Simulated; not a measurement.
# NaCaF3, r2SCAN: a self-consistent calculation at fixed positions

Program: an electronic-structure code (development build), plane waves with its own PAW datasets. The cell is a known structure type with other elements put in, then strained and with its atoms displaced. It was generated, and needn't be a real material.

## Input

Lengths are in Å, energies in eV and positions fractional. Keys for the starting density, mixing and convergence are left out.

```yaml
crystal:
  lattice:
    - [3.903346, 0.001438, -0.065788]
    - [0.001438, 3.966197, 0.056098]
    - [-0.065788, 0.056098, 3.90156]
  atoms:
    - { symbol: Na, position: [0.481233, 0.501307, 0.507797] }
    - { symbol: Ca, position: [0.002147, 0.016642, 0.98538] }
    - { symbol: F, position: [0.503368, 0.999862, 0.009597] }
    - { symbol: F, position: [0.974345, 0.473212, 0.011527] }
    - { symbol: F, position: [0.008682, 0.995074, 0.511146] }
kpoints:
  mp_grid: { grid: [5, 5, 5], shift: [0.0, 0.5, 0.5] }
magnetization:
  spin_polarized: false
scf:
  occupations: { method: methfessel_paxton, width: 0.023 }
  lower_state_search: "off"
hamiltonian:
  pseudopotentials: { kind: paw }
  xc: r2scan
basis:
  ecutwfc: 500
```

## Result

- Free energy: -5745.6421 eV per cell, -1149.1284 eV per atom (its zero depends on the PAW datasets)
- Energy extrapolated to zero smearing: -5745.6421 eV per cell
- Valence electrons: 40
- k-points at the start of the run: 63
- Spin: not polarised

Electrons near each atom are the smooth valence density's integral over a sphere (radii in Å: Na 1.40, Ca 1.40, F 0.96). The spheres may overlap, only waves up to 11 Å⁻¹ are summed, and the values aren't ionic charges.

| Atom | Electrons |
|---|---|
| Na 1 | 8.13 |
| Ca 2 | 10.24 |
| F 3 | 6.85 |
| F 4 | 6.86 |
| F 5 | 6.86 |

Long-wave Fourier components of the smooth valence density, as its integral over the cell times exp(-iG·r), in electrons:

| h k l | d, Å | Re | Im |
|---|---|---|---|
| 0 1 0 | 3.965 | 6.00 | -1.49 |
| 1 0 0 | 3.902 | 5.84 | -0.16 |
| 0 0 1 | 3.899 | 5.85 | 0.58 |
| 0 1 1 | 2.821 | 6.57 | -1.06 |
| 1 0 -1 | 2.806 | 6.27 | 1.46 |
| 1 1 0 | 2.783 | 6.72 | -1.68 |
| 1 -1 0 | 2.779 | 6.41 | 0.98 |
| 0 1 -1 | 2.741 | 6.51 | -2.24 |
| 1 0 1 | 2.712 | 6.40 | 2.40 |
| 1 -1 -1 | 2.312 | -15.3 | -1.45 |
| 1 1 -1 | 2.269 | -14.9 | -4.00 |
| 1 1 1 | 2.261 | -15.0 | -0.83 |
| 1 -1 1 | 2.217 | -14.9 | 1.73 |
| 0 2 0 | 1.982 | 20.6 | 0.77 |

This state isn't known to be the ground state.
